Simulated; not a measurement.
# Rb2O6N2, a composed functional: a self-consistent calculation at fixed positions

Program: an electronic-structure code (development build), plane waves with its own PAW datasets. The cell is a slab in vacuum. It was generated, and needn't be a real material.

## Input

Lengths are in Å, energies in eV and positions fractional. Keys for the starting density, mixing and convergence are left out.

```yaml
crystal:
  lattice:
    - [4.881081, 0.0, 0.0]
    - [-0.311785, -5.310493, 0.0]
    - [0.0, 0.0, 21.76971246]
  atoms:
    - { symbol: Rb, position: [0.609774, 0.518237, 0.39045073] }
    - { symbol: Rb, position: [0.43327, 0.987918, 0.52652154] }
    - { symbol: O, position: [0.251253, 0.010629, 0.39567497] }
    - { symbol: O, position: [0.722175, 0.495365, 0.52943309] }
    - { symbol: O, position: [0.890195, 0.984776, 0.44305647] }
    - { symbol: O, position: [0.869125, 0.000872, 0.60954928] }
    - { symbol: O, position: [0.100612, 0.49033, 0.57795872] }
    - { symbol: O, position: [0.140456, 0.506, 0.47653579] }
    - { symbol: "N", position: [0.972639, 0.975823, 0.39577268] }
    - { symbol: "N", position: [0.995615, 0.481849, 0.52179765] }
kpoints:
  mp_grid: { grid: [4, 4, 1], shift: [0.0, 0.0, 0.0] }
magnetization:
  spin_polarized: false
scf:
  occupations: { method: fermi_dirac }
  lower_state_search: "off"
hamiltonian:
  pseudopotentials: { kind: paw }
  xc:
    exchange: { pbe: { weight: 1.0, kappa: 0.579, mu: 0.1759 } }
    correlation: { pbe: { weight: 1.0, beta: 0.0569 } }
efield:
  axis: 3
  dipole_correction: true
basis:
  ecutwfc: 420
```

## Result

- Free energy: -10614.7351 eV per cell, -1061.4735 eV per atom (its zero depends on the PAW datasets)
- Energy extrapolated to zero smearing: -10614.5262 eV per cell
- Valence electrons: 64
- k-points at the start of the run: 10
- Spin: not polarised

Electrons near each atom are the smooth valence density's integral over a sphere (radii in Å: Rb 1.40, O 0.95, N 1.02). The spheres may overlap, only waves up to 11 Å⁻¹ are summed, and the values aren't ionic charges.

| Atom | Electrons |
|---|---|
| Rb 1 | 7.44 |
| Rb 2 | 7.45 |
| O 3 | 5.76 |
| O 4 | 5.73 |
| O 5 | 6.29 |
| O 6 | 5.14 |
| O 7 | 5.71 |
| O 8 | 6.02 |
| N 9 | 6.32 |
| N 10 | 6.35 |

Long-wave Fourier components of the smooth valence density, as its integral over the cell times exp(-iG·r), in electrons:

| h k l | d, Å | Re | Im |
|---|---|---|---|
| 0 0 1 | 21.770 | -56.3 | -5.26 |
| 0 0 2 | 10.885 | 36.7 | 7.21 |
| 0 0 3 | 7.257 | -13.7 | -4.57 |
| 0 0 4 | 5.442 | -3.80 | -1.25 |
| 0 1 0 | 5.311 | 0.39 | 1.30 |
| 0 1 1 | 5.159 | 2.13 | -3.63 |
| 0 1 -1 | 5.159 | 0.01 | 1.51 |
| 1 0 0 | 4.873 | 11.6 | 2.15 |
| 0 1 2 | 4.773 | -6.41 | 5.67 |
| 0 1 -2 | 4.773 | -3.00 | -4.74 |
| 1 0 1 | 4.755 | -11.7 | 1.02 |
| 1 0 -1 | 4.755 | -8.94 | -3.92 |
| 1 0 2 | 4.447 | 8.81 | -3.31 |
| 1 0 -2 | 4.447 | 4.70 | 2.96 |

This state isn't known to be the ground state.
